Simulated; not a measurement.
# NiMn3N, PBE0: a self-consistent calculation at fixed positions

Program: an electronic-structure code (development build), plane waves with its own PAW datasets. The cell is strained, with displaced atoms. It was generated, and needn't be a real material.

## Input

Lengths are in Å, energies in eV and positions fractional. Keys for the starting density, mixing and convergence are left out.

```yaml
crystal:
  lattice:
    - [3.798384, 0.003388, -0.020481]
    - [0.003388, 3.788783, -0.008116]
    - [-0.020481, -0.008116, 3.758717]
  atoms:
    - { symbol: Ni, position: [0.991235, 0.010083, 0.017486], spin: 2.0 }
    - { symbol: Mn, position: [0.005609, 0.498989, 0.475456], spin: -4.5 }
    - { symbol: Mn, position: [0.491621, 0.983329, 0.49233], spin: 4.5 }
    - { symbol: Mn, position: [0.500166, 0.536478, 0.982452], spin: -4.5 }
    - { symbol: "N", position: [0.482395, 0.495865, 0.503935] }
kpoints:
  mp_grid: { grid: [5, 5, 5], shift: [0, 0, 0] }
magnetization:
  spin_polarized: true
scf:
  occupations: { method: fermi_dirac, width: 0.0109 }
hamiltonian:
  pseudopotentials: { kind: paw }
  xc: pbe0
basis:
  ecutwfc: 420
```

## Result

- Free energy: -17916.5128 eV per cell, -3583.3026 eV per atom (its zero depends on the PAW datasets)
- Energy extrapolated to zero smearing: -17916.5128 eV per cell
- Valence electrons: 68
- k-points at the start of the run: 63
- Spin: collinear
- Total spin moment of the cell: about -3.5 μB

Electrons near each atom are the smooth valence density's integral over a sphere (radii in Å: Ni 1.38, Mn 1.40, N 1.02). The spheres may overlap, only waves up to 11 Å⁻¹ are summed, and the values aren't ionic charges. The spin moments are the program's own, from other spheres that don't overlap.

| Atom | Electrons | Spin moment, μB |
|---|---|---|
| Ni 1 | 17.85 | -0.26 |
| Mn 2 | 15.19 | -3.07 |
| Mn 3 | 15.18 | 3.21 |
| Mn 4 | 15.26 | -3.04 |
| N 5 | 5.49 | 0.03 |

Long-wave Fourier components of the smooth valence density, as the integral over the cell of the density times exp(-iG·r), in electrons:

| h k l | d, Å | Re | Im |
|---|---|---|---|
| 1 0 0 | 3.798 | -0.48 | -0.63 |
| 0 1 0 | 3.789 | -0.34 | 2.78 |
| 0 0 1 | 3.759 | -0.48 | -2.63 |
| 1 0 -1 | 2.686 | 6.39 | 5.54 |
| 1 1 0 | 2.685 | 6.22 | -3.11 |
| 1 -1 0 | 2.680 | 6.04 | 4.90 |
| 0 1 -1 | 2.674 | 6.80 | 2.03 |
| 0 1 1 | 2.663 | 6.20 | -1.03 |
| 1 0 1 | 2.657 | 6.37 | -1.67 |
| 1 1 -1 | 2.196 | 32.7 | -2.59 |
| 1 -1 -1 | 2.187 | 32.8 | 0.81 |
| 1 -1 1 | 2.177 | 32.6 | 3.52 |
| 1 1 1 | 2.174 | 32.8 | 0.11 |
| 2 0 0 | 1.899 | 33.2 | 1.77 |

This state isn't known to be the ground state.
